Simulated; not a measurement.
# YS2K, r2SCAN: a self-consistent calculation at fixed positions

Program: an electronic-structure code (development build), plane waves with its own PAW datasets. The cell is a known structure type with other elements put in, at an estimated volume. It was generated, and needn't be a real material.

## Input

Lengths are in Å, energies in eV and positions fractional. Keys for the starting density, mixing and convergence are left out.

```yaml
crystal:
  lattice:
    - [1.97198, 3.415565, 0.0]
    - [-1.97198, 3.415565, 0.0]
    - [0.0, -2.277043, 7.439176]
  atoms:
    - { symbol: "Y", position: [0.5, 0.5, 0.5] }
    - { symbol: S, position: [0.2309, 0.2309, 0.6927] }
    - { symbol: S, position: [0.7691, 0.7691, 0.3073] }
    - { symbol: K, position: [0.0, 0.0, 0.0] }
kpoints:
  mp_grid: { grid: [5, 5, 3], shift: [0.5, 0.5, 0.0] }
magnetization:
  spin_polarized: false
scf:
  occupations: { method: fermi_dirac }
  lower_state_search: "off"
hamiltonian:
  pseudopotentials: { kind: paw }
  xc: r2scan
basis:
  ecutwfc: 500
```

## Result

- Free energy: -7222.4930 eV per cell, -1805.6233 eV per atom (its zero depends on the PAW datasets)
- Energy extrapolated to zero smearing: -7222.4930 eV per cell
- Valence electrons: 32
- k-points at the start of the run: 24
- Spin: not polarised

Electrons near each atom are the smooth valence density's integral over a sphere (radii in Å: Y 1.40, S 1.32, K 1.40). The spheres may overlap, only waves up to 11 Å⁻¹ are summed, and the values aren't ionic charges.

| Atom | Electrons |
|---|---|
| Y 1 | 8.88 |
| S 2 | 5.47 |
| S 3 | 5.47 |
| K 4 | 7.85 |

Long-wave Fourier components of the smooth valence density, as its integral over the cell times exp(-iG·r), in electrons:

| h k l | d, Å | Re | Im |
|---|---|---|---|
| 0 0 1 | 7.439 | -5.29 | 0.00 |
| 0 0 2 | 3.720 | 6.82 | 0.00 |
| 0 1 0 | 3.376 | 0.49 | 0.00 |
| 1 1 -1 | 3.376 | 0.49 | 0.00 |
| 1 0 0 | 3.376 | 0.49 | 0.00 |
| 1 1 0 | 3.266 | 5.11 | 0.00 |
| 0 1 -1 | 3.266 | 5.10 | 0.00 |
| 1 0 -1 | 3.266 | 5.10 | 0.00 |
| 0 1 1 | 2.913 | 14.6 | 0.00 |
| 1 1 -2 | 2.913 | 14.6 | 0.00 |
| 1 0 1 | 2.913 | 14.6 | 0.00 |
| 0 1 -2 | 2.712 | 2.44 | 0.00 |
| 1 1 1 | 2.712 | 2.44 | 0.00 |
| 1 0 -2 | 2.712 | 2.44 | 0.00 |

This state isn't known to be the ground state.
